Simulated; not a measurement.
# F6KAuCs2, a composed functional: a self-consistent calculation at fixed positions

Program: an electronic-structure code (development build), plane waves with its own PAW datasets. The cell is a known structure type with other elements put in, at an estimated volume. It was generated, and needn't be a real material.

## Input

Lengths are in Å, energies in eV and positions fractional. Keys for the starting density, mixing and convergence are left out.

```yaml
crystal:
  lattice:
    - [0.0, 4.610289, 4.610289]
    - [4.610289, 0.0, 4.610289]
    - [4.610289, 4.610289, 0.0]
  atoms:
    - { symbol: F, position: [0.77, 0.23, 0.23] }
    - { symbol: F, position: [0.23, 0.77, 0.23] }
    - { symbol: F, position: [0.23, 0.77, 0.77] }
    - { symbol: F, position: [0.77, 0.23, 0.77] }
    - { symbol: F, position: [0.23, 0.23, 0.77] }
    - { symbol: F, position: [0.77, 0.77, 0.23] }
    - { symbol: K, position: [0.5, 0.5, 0.5] }
    - { symbol: Au, position: [0.0, 0.0, 0.0] }
    - { symbol: Cs, position: [0.25, 0.25, 0.25] }
    - { symbol: Cs, position: [0.75, 0.75, 0.75] }
kpoints:
  mp_grid: { grid: [2, 2, 2], shift: [0, 0, 0] }
magnetization:
  spin_polarized: false
scf:
  occupations: { method: fermi_dirac, width: 0.0591 }
hamiltonian:
  pseudopotentials: { kind: paw }
  xc: { exchange: pbe, correlation: pbe, exx: { coeff: 0.227 } }
basis:
  ecutwfc: 420
```

## Result

The hybrid ran on the mesh above. Its free energy and density were then corrected to a 4×4×4 mesh, by adding the change that a PBE run showed between the two meshes.

- Free energy: -30889.0398 eV per cell, -3088.9040 eV per atom (its zero depends on the PAW datasets)
- Valence electrons: 88
- k-points at the start of the run: 3
- Spin: not polarised

Electrons near each atom are the smooth valence density's integral over a sphere (radii in Å: F 0.96, K 1.40, Au 1.40, Cs 1.40). The spheres may overlap, only waves up to 11 Å⁻¹ are summed, and the values aren't ionic charges.

| Atom | Electrons |
|---|---|
| F 1 | 6.70 |
| F 2 | 6.70 |
| F 3 | 6.70 |
| F 4 | 6.70 |
| F 5 | 6.70 |
| F 6 | 6.70 |
| K 7 | 7.93 |
| Au 8 | 17.73 |
| Cs 9 | 6.69 |
| Cs 10 | 6.69 |

Long-wave Fourier components of the smooth valence density, as its integral over the cell times exp(-iG·r), in electrons:

| h k l | d, Å | Re | Im |
|---|---|---|---|
| 0 0 1 | 5.324 | 13.6 | 0.00 |
| 0 1 0 | 5.324 | 13.6 | 0.00 |
| 1 0 0 | 5.324 | 13.6 | 0.00 |
| 1 1 1 | 5.324 | 13.6 | 0.00 |
| 0 1 1 | 4.610 | 24.2 | 0.00 |
| 1 0 1 | 4.610 | 24.2 | 0.00 |
| 1 1 0 | 4.610 | 24.2 | 0.00 |
| 1 2 1 | 3.260 | 13.9 | 0.00 |
| 2 1 1 | 3.260 | 13.9 | 0.00 |
| 0 1 -1 | 3.260 | 13.9 | 0.00 |
| 1 0 -1 | 3.260 | 13.9 | 0.00 |
| 1 1 2 | 3.260 | 13.9 | 0.00 |
| 1 -1 0 | 3.260 | 13.9 | 0.00 |
| 0 1 2 | 2.780 | 4.82 | 0.00 |

This state isn't known to be the ground state.
